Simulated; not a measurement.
# SrSi2Au2, r2SCAN0: a self-consistent calculation at fixed positions

Program: an electronic-structure code (development build), plane waves with its own PAW datasets. The cell is a known structure type with other elements put in, then strained and with its atoms displaced. It was generated, and needn't be a real material.

## Input

Lengths are in Å, energies in eV and positions fractional. Keys for the starting density, mixing and convergence are left out.

```yaml
crystal:
  lattice:
    - [-0.06771, 4.410779, 0.007724]
    - [4.488282, -0.06771, 0.053411]
    - [2.147602, 2.162469, -5.21307]
  atoms:
    - { symbol: Sr, position: [0.982761, 0.058719, 0.017884] }
    - { symbol: Si, position: [0.443541, 0.420919, 0.209295] }
    - { symbol: Si, position: [0.557194, 0.554564, 0.801574] }
    - { symbol: Au, position: [0.823593, 0.34392, 0.4458] }
    - { symbol: Au, position: [0.323225, 0.773062, 0.499602] }
kpoints:
  mp_grid: { grid: [3, 3, 2], shift: [0, 0, 0] }
magnetization:
  spin_polarized: false
scf:
  occupations: { method: fermi_dirac }
hamiltonian:
  pseudopotentials: { kind: paw }
  xc: r2scan0
basis:
  ecutwfc: 500
```

## Result

The hybrid ran on the mesh above. Its free energy and density were then corrected to a 5×4×4 mesh, by adding the change that an r2SCAN run showed between the two meshes.

- Free energy: -31155.0188 eV per cell, -6231.0038 eV per atom (its zero depends on the PAW datasets)
- Valence electrons: 56
- k-points at the start of the run: 10
- Spin: not polarised

Electrons near each atom are the smooth valence density's integral over a sphere (radii in Å: Sr 1.40, Si 1.40, Au 1.40). The spheres may overlap, only waves up to 11 Å⁻¹ are summed, and the values aren't ionic charges.

| Atom | Electrons |
|---|---|
| Sr 1 | 8.09 |
| Si 2 | 3.57 |
| Si 3 | 3.55 |
| Au 4 | 17.98 |
| Au 5 | 17.97 |

Long-wave Fourier components of the smooth valence density, as the integral over the cell of the density times exp(-iG·r), in electrons:

| h k l | d, Å | Re | Im |
|---|---|---|---|
| 0 0 1 | 5.242 | -22.3 | -6.30 |
| 0 1 0 | 4.160 | -3.91 | -0.27 |
| 0 1 1 | 4.089 | 4.37 | -3.33 |
| 1 0 0 | 4.070 | 2.47 | 0.68 |
| 1 0 1 | 4.059 | 8.42 | -1.32 |
| 1 -1 0 | 3.194 | -17.2 | 4.35 |
| 1 1 1 | 3.098 | -12.6 | 13.2 |
| 0 1 -1 | 2.789 | 11.4 | -5.37 |
| 1 -1 1 | 2.745 | 24.1 | 2.91 |
| 1 0 -1 | 2.744 | 1.00 | 3.07 |
| 1 0 2 | 2.734 | -2.26 | 0.33 |
| 0 1 2 | 2.725 | 6.57 | -2.30 |
| 1 -1 -1 | 2.710 | 24.4 | -3.37 |
| 1 1 0 | 2.690 | 18.8 | -16.1 |

This state isn't known to be the ground state.
